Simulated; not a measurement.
# Os2LuB2, PBE: a self-consistent calculation at fixed positions

Program: an electronic-structure code (development build), plane waves with its own PAW datasets. The cell is a known structure type with other elements put in, then strained and with its atoms displaced. It was generated, and needn't be a real material.

## Input

Lengths are in Å, energies in eV and positions fractional. Keys for the starting density, mixing and convergence are left out.

```yaml
crystal:
  lattice:
    - [0.042095, 3.728904, 0.030809]
    - [3.771139, 0.042095, -0.047688]
    - [1.962026, 1.849702, -4.302013]
  atoms:
    - { symbol: Os, position: [0.729372, 0.224424, 0.503789] }
    - { symbol: Os, position: [0.249805, 0.768208, 0.535686] }
    - { symbol: Lu, position: [0.055966, 0.015321, 0.020606] }
    - { symbol: B, position: [0.367361, 0.353048, 0.272347] }
    - { symbol: B, position: [0.589694, 0.570466, 0.787567] }
kpoints:
  mp_grid: { grid: [5, 5, 4], shift: [0.5, 0.0, 0.0] }
magnetization:
  spin_polarized: false
scf:
  occupations: { method: fermi_dirac }
  lower_state_search: "off"
hamiltonian:
  pseudopotentials: { kind: paw }
  xc: pbe
basis:
  ecutwfc: 420
```

## Result

- Free energy: -37813.3181 eV per cell, -7562.6636 eV per atom (its zero depends on the PAW datasets)
- Energy extrapolated to zero smearing: -37813.2805 eV per cell
- Valence electrons: 63
- k-points at the start of the run: 51
- Spin: not polarised

Electrons near each atom are the smooth valence density's integral over a sphere (radii in Å: Os 1.40, Lu 1.40, B 1.15). The spheres may overlap, only waves up to 11 Å⁻¹ are summed, and the values aren't ionic charges.

| Atom | Electrons |
|---|---|
| Os 1 | 15.64 |
| Os 2 | 15.67 |
| Lu 3 | 23.32 |
| B 4 | 3.38 |
| B 5 | 3.20 |

Long-wave Fourier components of the smooth valence density, as its integral over the cell times exp(-iG·r), in electrons:

| h k l | d, Å | Re | Im |
|---|---|---|---|
| 0 0 1 | 4.292 | -3.30 | 0.28 |
| 0 1 1 | 3.485 | 11.0 | -3.82 |
| 1 0 0 | 3.441 | 13.5 | -6.87 |
| 0 1 0 | 3.419 | 18.7 | -2.36 |
| 1 0 1 | 3.398 | 17.5 | -8.64 |
| 1 1 1 | 2.681 | 0.36 | -7.78 |
| 1 -1 0 | 2.621 | 1.94 | -4.93 |
| 0 1 2 | 2.308 | 18.8 | -6.08 |
| 1 0 -1 | 2.289 | 14.4 | -2.88 |
| 1 1 2 | 2.280 | 22.2 | -11.1 |
| 1 1 0 | 2.268 | 25.3 | -4.89 |
| 1 -1 -1 | 2.267 | 26.4 | 0.33 |
| 1 0 2 | 2.251 | 9.32 | -7.66 |
| 0 1 -1 | 2.251 | 14.3 | 0.79 |

This state isn't known to be the ground state.
